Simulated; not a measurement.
# Co5Gd, a composed functional: a self-consistent calculation at fixed positions

Program: an electronic-structure code (development build), plane waves with its own PAW datasets. The cell is strained, with displaced atoms. It was generated, and needn't be a real material.

## Input

Lengths are in Å, energies in eV and positions fractional. Keys for the starting density, mixing and convergence are left out.

```yaml
crystal:
  lattice:
    - [2.459598, 4.36912, 0.011132]
    - [-2.578588, 4.437819, 0.004723]
    - [0.00513, 0.007328, 4.072714]
  atoms:
    - { symbol: Co, position: [0.513227, 0.497276, 0.498543] }
    - { symbol: Co, position: [0.484275, 0.997491, 0.506449] }
    - { symbol: Co, position: [0.003675, 0.508485, 0.486556] }
    - { symbol: Co, position: [0.333111, 0.329277, 0.995895] }
    - { symbol: Co, position: [0.666468, 0.676804, 0.002605] }
    - { symbol: Gd, position: [0.004716, 0.987847, 0.999453] }
kpoints:
  mp_grid: { grid: [4, 4, 5], shift: [0.0, 0.0, 0.0] }
magnetization:
  spin_polarized: false
scf:
  occupations: { method: fermi_dirac }
  lower_state_search: "off"
hamiltonian:
  pseudopotentials: { kind: paw }
  xc: { exchange: { rpw86: 0.33, pbe: 0.67 }, correlation: pbe }
basis:
  ecutwfc: 420
```

## Result

- Free energy: -35019.7319 eV per cell, -5836.6220 eV per atom (its zero depends on the PAW datasets)
- Energy extrapolated to zero smearing: -35019.1410 eV per cell
- Valence electrons: 103
- k-points at the start of the run: 42
- Spin: not polarised

Electrons near each atom are the smooth valence density's integral over a sphere (radii in Å: Co 1.39, Gd 1.40). The spheres may overlap, only waves up to 11 Å⁻¹ are summed, and the values aren't ionic charges.

| Atom | Electrons |
|---|---|
| Co 1 | 16.71 |
| Co 2 | 16.73 |
| Co 3 | 16.74 |
| Co 4 | 16.67 |
| Co 5 | 16.70 |
| Gd 6 | 15.88 |

Long-wave Fourier components of the smooth valence density, as its integral over the cell times exp(-iG·r), in electrons:

| h k l | d, Å | Re | Im |
|---|---|---|---|
| 0 1 0 | 4.424 | -14.6 | 2.07 |
| 1 1 0 | 4.402 | -16.7 | -0.60 |
| 1 0 0 | 4.322 | -15.5 | -0.99 |
| 0 0 1 | 4.073 | -1.16 | -0.58 |
| 0 1 -1 | 2.997 | 10.9 | -1.29 |
| 0 1 1 | 2.996 | 11.9 | 2.04 |
| 1 1 1 | 2.995 | 9.04 | 2.46 |
| 1 1 -1 | 2.984 | 9.65 | 1.62 |
| 1 0 1 | 2.970 | 10.8 | -1.32 |
| 1 0 -1 | 2.958 | 9.80 | 1.63 |
| 1 2 0 | 2.566 | 20.3 | -2.14 |
| 1 -1 0 | 2.518 | 20.0 | -2.87 |
| 2 1 0 | 2.506 | 19.9 | 4.98 |
| 0 2 0 | 2.212 | 26.5 | 1.19 |

This state isn't known to be the ground state.
